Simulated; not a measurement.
# O12La3V4, a composed functional: a self-consistent calculation at fixed positions

Program: an electronic-structure code (development build), plane waves with its own PAW datasets. The cell is a crystal's, with a point defect. It was generated, and needn't be a real material.

## Input

Lengths are in Å, energies in eV and positions fractional. Keys for the starting density, mixing and convergence are left out.

```yaml
crystal:
  lattice:
    - [8.054096, 0.010426, 0.03026]
    - [0.010426, 8.067694, -0.011966]
    - [0.01513, -0.005983, 4.020056]
  atoms:
    - { symbol: O, position: [0.251429, 0.249915, 0.992236], spin: 0.0 }
    - { symbol: O, position: [0.252751, 0.747805, 0.003815], spin: 0.0 }
    - { symbol: O, position: [0.746777, 0.250921, 0.999643], spin: 0.0 }
    - { symbol: O, position: [0.750779, 0.75432, 0.995505], spin: 0.0 }
    - { symbol: O, position: [0.006028, 0.252516, 0.498579], spin: 0.0 }
    - { symbol: O, position: [0.00478, 0.749337, 0.506568], spin: 0.0 }
    - { symbol: O, position: [0.502051, 0.251166, 0.503306], spin: 0.0 }
    - { symbol: O, position: [0.502562, 0.760984, 0.517897], spin: 0.0 }
    - { symbol: O, position: [0.239121, 0.010364, 0.505861], spin: 0.0 }
    - { symbol: O, position: [0.253943, 0.503771, 0.503284], spin: 0.0 }
    - { symbol: O, position: [0.746277, 0.996837, 0.499706], spin: 0.0 }
    - { symbol: O, position: [0.746863, 0.500825, 0.499992], spin: 0.0 }
    - { symbol: La, position: [0.003638, 0.501528, 0.010593], spin: 0.0 }
    - { symbol: La, position: [0.507113, 0.994567, 0.984426], spin: 0.0 }
    - { symbol: La, position: [0.499446, 0.500737, 0.999098], spin: 0.0 }
    - { symbol: V, position: [0.253197, 0.257499, 0.499048], spin: 2.0 }
    - { symbol: V, position: [0.244516, 0.748247, 0.500773], spin: 2.0 }
    - { symbol: V, position: [0.751068, 0.244451, 0.50485], spin: 2.0 }
    - { symbol: V, position: [0.748347, 0.746478, 0.487876], spin: 2.0 }
kpoints:
  mp_grid: { grid: [3, 3, 5], shift: [0.0, 0.5, 0.5] }
magnetization:
  spin_polarized: true
scf:
  occupations: { method: fermi_dirac }
hamiltonian:
  pseudopotentials: { kind: paw }
  xc: { exchange: r2scan, correlation: pbe }
total_charge: 1
basis:
  ecutwfc: 500
```

## Result

- Free energy: -37316.3581 eV per cell, -1964.0188 eV per atom (its zero depends on the PAW datasets)
- Energy extrapolated to zero smearing: -37316.2410 eV per cell
- Valence electrons: 156
- k-points at the start of the run: 23
- Spin: collinear
- Total spin moment of the cell: about 4.0 μB

Electrons near each atom are the smooth valence density's integral over a sphere (radii in Å: O 0.95, La 1.40, V 1.40). The spheres may overlap, only waves up to 11 Å⁻¹ are summed, and the values aren't ionic charges. The spin moments are the program's own, from other spheres that don't overlap.

| Atom | Electrons | Spin moment, μB |
|---|---|---|
| O 1 | 5.66 | -0.03 |
| O 2 | 5.67 | -0.03 |
| O 3 | 5.66 | -0.06 |
| O 4 | 5.67 | -0.06 |
| O 5 | 5.60 | -0.13 |
| O 6 | 5.62 | -0.14 |
| O 7 | 5.71 | -0.02 |
| O 8 | 5.71 | -0.01 |
| O 9 | 5.56 | -0.17 |
| O 10 | 5.73 | -0.01 |
| O 11 | 5.62 | -0.13 |
| O 12 | 5.70 | -0.01 |
| La 13 | 7.93 | 0.01 |
| La 14 | 7.93 | 0.01 |
| La 15 | 7.96 | 0.01 |
| V 16 | 12.66 | 0.80 |
| V 17 | 12.58 | 0.94 |
| V 18 | 12.50 | 1.00 |
| V 19 | 12.60 | 1.00 |

Long-wave Fourier components of the smooth valence density, as its integral over the cell times exp(-iG·r), in electrons:

| h k l | d, Å | Re | Im |
|---|---|---|---|
| 0 1 0 | 8.068 | -9.18 | 0.34 |
| 1 0 0 | 8.054 | -9.07 | -0.04 |
| 1 1 0 | 5.707 | -7.96 | 1.79 |
| 1 -1 0 | 5.692 | -7.06 | 1.29 |
| 0 2 0 | 4.034 | -41.6 | 0.16 |
| 2 0 0 | 4.027 | -41.7 | -2.94 |
| 0 0 1 | 4.020 | -41.6 | 1.21 |
| 1 2 0 | 3.611 | -4.75 | -0.80 |
| 1 0 1 | 3.608 | -4.70 | -1.13 |
| 2 1 0 | 3.607 | -3.44 | -0.94 |
| 1 -2 0 | 3.603 | -5.04 | 1.45 |
| 0 1 -1 | 3.602 | -5.18 | -0.59 |
| 2 -1 0 | 3.599 | -5.26 | -1.52 |
| 0 1 1 | 3.594 | -4.35 | 1.34 |

This state isn't known to be the ground state.
